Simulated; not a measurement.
# SiK2F6, r2SCAN: a self-consistent calculation at fixed positions

Program: an electronic-structure code (development build), plane waves with its own PAW datasets. The cell is a known structure type with other elements put in, at an estimated volume. It was generated, and needn't be a real material.

## Input

Lengths are in Å, energies in eV and positions fractional. Keys for the starting density, mixing and convergence are left out.

```yaml
crystal:
  lattice:
    - [0.0, 4.320269, 4.320269]
    - [4.320269, 0.0, 4.320269]
    - [4.320269, 4.320269, 0.0]
  atoms:
    - { symbol: Si, position: [0.0, 0.0, 0.0] }
    - { symbol: K, position: [0.25, 0.25, 0.25] }
    - { symbol: K, position: [0.75, 0.75, 0.75] }
    - { symbol: F, position: [0.79, 0.21, 0.21] }
    - { symbol: F, position: [0.21, 0.79, 0.21] }
    - { symbol: F, position: [0.21, 0.79, 0.79] }
    - { symbol: F, position: [0.79, 0.21, 0.79] }
    - { symbol: F, position: [0.21, 0.21, 0.79] }
    - { symbol: F, position: [0.79, 0.79, 0.21] }
kpoints:
  mp_grid: { grid: [4, 4, 4], shift: [0.0, 0.0, 0.0] }
magnetization:
  spin_polarized: false
scf:
  occupations: { method: fermi_dirac }
  lower_state_search: "off"
hamiltonian:
  pseudopotentials: { kind: paw }
  xc: r2scan
basis:
  ecutwfc: 500
```

## Result

- Free energy: -8594.6706 eV per cell, -954.9634 eV per atom (its zero depends on the PAW datasets)
- Energy extrapolated to zero smearing: -8594.6706 eV per cell
- Valence electrons: 64
- k-points at the start of the run: 8
- Spin: not polarised

Electrons near each atom are the smooth valence density's integral over a sphere (radii in Å: Si 1.40, K 1.40, F 0.96). The spheres may overlap, only waves up to 11 Å⁻¹ are summed, and the values aren't ionic charges.

| Atom | Electrons |
|---|---|
| Si 1 | 5.42 |
| K 2 | 7.77 |
| K 3 | 7.77 |
| F 4 | 6.75 |
| F 5 | 6.75 |
| F 6 | 6.75 |
| F 7 | 6.75 |
| F 8 | 6.75 |
| F 9 | 6.75 |

Long-wave Fourier components of the smooth valence density, as its integral over the cell times exp(-iG·r), in electrons:

| h k l | d, Å | Re | Im |
|---|---|---|---|
| 0 0 1 | 4.989 | 11.8 | 0.00 |
| 0 1 0 | 4.989 | 11.8 | 0.00 |
| 1 0 0 | 4.989 | 11.8 | 0.00 |
| 1 1 1 | 4.989 | 11.8 | 0.00 |
| 0 1 1 | 4.320 | 3.02 | 0.00 |
| 1 0 1 | 4.320 | 3.02 | 0.00 |
| 1 1 0 | 4.320 | 3.02 | 0.00 |
| 0 1 -1 | 3.055 | 2.69 | 0.00 |
| 1 0 -1 | 3.055 | 2.69 | 0.00 |
| 1 1 2 | 3.055 | 2.69 | 0.00 |
| 1 2 1 | 3.055 | 2.69 | 0.00 |
| 1 -1 0 | 3.055 | 2.69 | 0.00 |
| 2 1 1 | 3.055 | 2.69 | 0.00 |
| 0 1 2 | 2.605 | -1.46 | 0.00 |

This state isn't known to be the ground state.
